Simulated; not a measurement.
# LaN6Ba2Ru, a composed functional: a self-consistent calculation at fixed positions

Program: an electronic-structure code (development build), plane waves with its own PAW datasets. The cell is a known structure type with other elements put in, at an estimated volume. It was generated, and needn't be a real material.

## Input

Lengths are in Å, energies in eV and positions fractional. Keys for the starting density, mixing and convergence are left out.

```yaml
crystal:
  lattice:
    - [2.984466, 3.035382, 4.262309]
    - [2.987631, -3.014572, 4.262309]
    - [6.021196, 0.0, 0.0]
  atoms:
    - { symbol: La, position: [0.5, 0.5, 0.0] }
    - { symbol: "N", position: [0.207, 0.749, 0.296] }
    - { symbol: "N", position: [0.793, 0.251, 0.704] }
    - { symbol: "N", position: [0.803, 0.247, 0.236] }
    - { symbol: "N", position: [0.197, 0.753, 0.764] }
    - { symbol: Ba, position: [0.752, 0.74, 0.258] }
    - { symbol: Ba, position: [0.248, 0.26, 0.742] }
    - { symbol: Ru, position: [0.0, 0.0, 0.5] }
    - { symbol: "N", position: [0.262, 0.188, 0.278] }
    - { symbol: "N", position: [0.738, 0.812, 0.722] }
kpoints:
  mp_grid: { grid: [4, 4, 4], shift: [0.0, 0.0, 0.0] }
magnetization:
  spin_polarized: false
scf:
  occupations: { method: cold, width: 0.033 }
  lower_state_search: "off"
hamiltonian:
  pseudopotentials: { kind: paw }
  xc: { exchange: { slater: 0.69, rpbe: 0.31 }, correlation: lyp }
basis:
  ecutwfc: 420
```

## Result

- Free energy: -25655.5768 eV per cell, -2565.5577 eV per atom (its zero depends on the PAW datasets)
- Energy extrapolated to zero smearing: -25655.5766 eV per cell
- Valence electrons: 77
- k-points at the start of the run: 36
- Spin: not polarised

Electrons near each atom are the smooth valence density's integral over a sphere (radii in Å: La 1.40, N 1.02, Ba 1.40, Ru 1.40). The spheres may overlap, only waves up to 11 Å⁻¹ are summed, and the values aren't ionic charges.

| Atom | Electrons |
|---|---|
| La 1 | 8.65 |
| N 2 | 4.71 |
| N 3 | 4.71 |
| N 4 | 4.69 |
| N 5 | 4.69 |
| Ba 6 | 7.39 |
| Ba 7 | 7.39 |
| Ru 8 | 16.12 |
| N 9 | 4.71 |
| N 10 | 4.71 |

Long-wave Fourier components of the smooth valence density, as its integral over the cell times exp(-iG·r), in electrons:

| h k l | d, Å | Re | Im |
|---|---|---|---|
| 1 0 0 | 4.939 | 10.2 | 0.00 |
| 0 0 1 | 4.931 | -9.33 | 0.00 |
| 0 1 0 | 4.928 | 8.06 | 0.00 |
| 1 1 1 | 4.905 | -8.70 | 0.00 |
| 0 1 1 | 4.269 | -15.7 | 0.00 |
| 1 0 1 | 4.267 | -15.6 | 0.00 |
| 1 1 0 | 4.262 | 15.3 | 0.00 |
| 1 0 -1 | 3.025 | -14.2 | 0.00 |
| 1 -1 0 | 3.025 | 13.5 | 0.00 |
| 0 1 -1 | 3.019 | -14.4 | 0.00 |
| 2 1 1 | 3.012 | -14.4 | 0.00 |
| 1 1 2 | 3.010 | 13.9 | 0.00 |
| 1 2 1 | 3.007 | -14.3 | 0.00 |
| 1 -1 -1 | 2.581 | -2.63 | 0.00 |

This state isn't known to be the ground state.
